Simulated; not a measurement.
# NaPd, r2SCAN: a self-consistent calculation at fixed positions

Program: an electronic-structure code (development build), plane waves with its own PAW datasets. The cell is a known structure type with other elements put in, then strained and with its atoms displaced. It was generated, and needn't be a real material.

## Input

Lengths are in Å, energies in eV and positions fractional. Keys for the starting density, mixing and convergence are left out.

```yaml
crystal:
  lattice:
    - [2.921762, 0.009138, 0.057359]
    - [0.009138, 2.999453, -0.064487]
    - [0.06879, -0.077339, 3.591679]
  atoms:
    - { symbol: Na, position: [0.992657, 0.975518, 0.988651] }
    - { symbol: Pd, position: [0.477378, 0.491526, 0.508276] }
kpoints:
  mp_grid: { grid: [6, 6, 5], shift: [0.0, 0.0, 0.0] }
magnetization:
  spin_polarized: false
scf:
  occupations: { method: fermi_dirac, width: 0.0274 }
  lower_state_search: "off"
hamiltonian:
  pseudopotentials: { kind: paw }
  xc: r2scan
basis:
  ecutwfc: 500
```

## Result

- Free energy: -8474.1854 eV per cell, -4237.0927 eV per atom (its zero depends on the PAW datasets)
- Energy extrapolated to zero smearing: -8474.1842 eV per cell
- Valence electrons: 27
- k-points at the start of the run: 92
- Spin: not polarised

Electrons near each atom are the smooth valence density's integral over a sphere (radii in Å: Na 1.40, Pd 1.40). The spheres may overlap, only waves up to 11 Å⁻¹ are summed, and the values aren't ionic charges.

| Atom | Electrons |
|---|---|
| Na 1 | 8.67 |
| Pd 2 | 17.30 |

Long-wave Fourier components of the smooth valence density, as its integral over the cell times exp(-iG·r), in electrons:

| h k l | d, Å | Re | Im |
|---|---|---|---|
| 0 0 1 | 3.587 | -6.13 | 1.20 |
| 0 1 0 | 2.997 | -5.12 | 0.40 |
| 1 0 0 | 2.920 | -4.77 | -1.32 |
| 0 1 -1 | 2.351 | 15.1 | 1.46 |
| 1 0 1 | 2.309 | 14.8 | 1.50 |
| 0 1 1 | 2.253 | 14.4 | 1.29 |
| 1 0 -1 | 2.223 | 14.2 | 1.52 |
| 1 1 0 | 2.099 | 13.3 | 2.65 |
| 1 -1 0 | 2.084 | 13.4 | 0.12 |
| 1 -1 1 | 1.849 | -1.56 | -0.43 |
| 1 1 -1 | 1.814 | -1.26 | -0.92 |
| 1 1 1 | 1.810 | -1.52 | 0.41 |
| 0 0 2 | 1.794 | 10.9 | 0.05 |
| 1 -1 -1 | 1.758 | -1.21 | -1.69 |

This state isn't known to be the ground state.
